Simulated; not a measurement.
# GeLiAl, RPBE: a self-consistent calculation at fixed positions

Program: an electronic-structure code (development build), plane waves with its own PAW datasets. The cell matches entry 2014790 of the Crystallography Open Database, at 0.976 times its volume per atom.

## Input

Lengths are in Å, energies in eV and positions fractional. Keys for the starting density, mixing and convergence are left out.

```yaml
crystal:
  lattice:
    - [0.0, 2.965349, 2.965349]
    - [2.965349, 0.0, 2.965349]
    - [2.965349, 2.965349, 0.0]
  atoms:
    - { symbol: Ge, position: [0.5, 0.5, 0.5] }
    - { symbol: Li, position: [0.75, 0.75, 0.75] }
    - { symbol: Al, position: [0.25, 0.25, 0.25] }
kpoints:
  mp_grid: { grid: [5, 5, 5], shift: [0.0, 0.0, 0.0] }
magnetization:
  spin_polarized: false
scf:
  occupations: { method: fermi_dirac, width: 0.0107 }
  lower_state_search: "off"
hamiltonian:
  pseudopotentials: { kind: paw }
  xc: rpbe
basis:
  ecutwfc: 420
```

## Result

- Free energy: -5047.3329 eV per cell, -1682.4443 eV per atom (its zero depends on the PAW datasets)
- Energy extrapolated to zero smearing: -5047.3329 eV per cell
- Valence electrons: 20
- k-points at the start of the run: 10
- Spin: not polarised

Electrons near each atom are the smooth valence density's integral over a sphere (radii in Å: Ge 1.40, Li 1.40, Al 1.40). The spheres may overlap, only waves up to 11 Å⁻¹ are summed, and the values aren't ionic charges.

| Atom | Electrons |
|---|---|
| Ge 1 | 13.29 |
| Li 2 | 3.02 |
| Al 3 | 2.18 |

Long-wave Fourier components of the smooth valence density, as its integral over the cell times exp(-iG·r), in electrons:

| h k l | d, Å | Re | Im |
|---|---|---|---|
| 0 0 1 | 3.424 | -10.5 | 1.20 |
| 0 1 0 | 3.424 | -10.5 | 1.20 |
| 1 0 0 | 3.424 | -10.5 | 1.20 |
| 1 1 1 | 3.424 | -10.5 | -1.20 |
| 0 1 1 | 2.965 | 7.37 | 0.00 |
| 1 0 1 | 2.965 | 7.37 | 0.00 |
| 1 1 0 | 2.965 | 7.37 | 0.00 |
| 0 1 -1 | 2.097 | 8.94 | 0.00 |
| 1 0 -1 | 2.097 | 8.94 | 0.00 |
| 1 1 2 | 2.097 | 8.94 | 0.00 |
| 1 2 1 | 2.097 | 8.94 | 0.00 |
| 1 -1 0 | 2.097 | 8.94 | 0.00 |
| 2 1 1 | 2.097 | 8.94 | 0.00 |
| 0 1 2 | 1.788 | -6.52 | -1.58 |

This state isn't known to be the ground state.
